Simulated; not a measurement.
# O3LaV, PBE +U: a self-consistent calculation at fixed positions

Program: an electronic-structure code (development build), plane waves with its own PAW datasets. The cell is strained, with displaced atoms. It was generated, and needn't be a real material.

## Input

Lengths are in Å, energies in eV and positions fractional. Keys for the starting density, mixing and convergence are left out.

```yaml
crystal:
  lattice:
    - [3.895884, -0.025285, -0.025279]
    - [-0.025285, 3.971984, 0.029005]
    - [-0.025279, 0.029005, 3.944566]
  atoms:
    - { symbol: O, position: [0.512968, 0.504179, 0.999307] }
    - { symbol: O, position: [0.008037, 0.492741, 0.493812] }
    - { symbol: O, position: [0.495003, 0.994735, 0.49975] }
    - { symbol: La, position: [0.002849, 0.991113, 0.001614] }
    - { symbol: V, position: [0.498044, 0.507368, 0.49814] }
kpoints:
  mp_grid: { grid: [5, 5, 5], shift: [0.5, 0.5, 0.0] }
magnetization:
  spin_polarized: true
scf:
  occupations: { method: fermi_dirac }
hamiltonian:
  pseudopotentials: { kind: paw }
  xc: pbe
  hubbard:
    projectors: all-electron-ortho-atomic
    sites: [{ species: V, l: d, u_eff: 1.69 }, { species: O, l: p, u_eff: 0.0 }]
    v: [{ species: [V, O], l: [d, p], v: 1.23, r_cut: 2.291 }]
basis:
  ecutwfc: 420
```

## Result

- Free energy: -10871.3692 eV per cell, -2174.2738 eV per atom (its zero depends on the PAW datasets)
- Energy extrapolated to zero smearing: -10871.3452 eV per cell
- Valence electrons: 42
- k-points at the start of the run: 63
- Spin: collinear
- Total spin moment of the cell: about 2.0 μB

Electrons near each atom are the smooth valence density's integral over a sphere (radii in Å: O 0.95, La 1.40, V 1.40). The spheres may overlap, only waves up to 11 Å⁻¹ are summed, and the values aren't ionic charges. The spin moments are the program's own, from other spheres that don't overlap.

| Atom | Electrons | Spin moment, μB |
|---|---|---|
| O 1 | 5.72 | 0.01 |
| O 2 | 5.73 | -0.01 |
| O 3 | 5.71 | 0.02 |
| La 4 | 8.10 | 0.09 |
| V 5 | 13.25 | 1.33 |

Long-wave Fourier components of the smooth valence density, as the integral over the cell of the density times exp(-iG·r), in electrons:

| h k l | d, Å | Re | Im |
|---|---|---|---|
| 0 1 0 | 3.971 | -9.05 | 0.86 |
| 0 0 1 | 3.944 | -9.08 | -0.36 |
| 1 0 0 | 3.895 | -9.10 | -0.23 |
| 0 1 1 | 2.819 | 7.20 | 0.20 |
| 1 -1 0 | 2.799 | 7.14 | 0.39 |
| 1 0 -1 | 2.789 | 7.14 | 0.87 |
| 0 1 -1 | 2.778 | 6.99 | -0.20 |
| 1 1 0 | 2.763 | 6.96 | -0.85 |
| 1 0 1 | 2.754 | 6.96 | 0.62 |
| 1 -1 -1 | 2.304 | 6.41 | -1.19 |
| 1 1 1 | 2.264 | 6.24 | 0.20 |
| 1 1 -1 | 2.262 | 6.24 | 0.07 |
| 1 -1 1 | 2.262 | 6.26 | -1.04 |
| 0 2 0 | 1.986 | 15.9 | -0.05 |

This state isn't known to be the ground state.
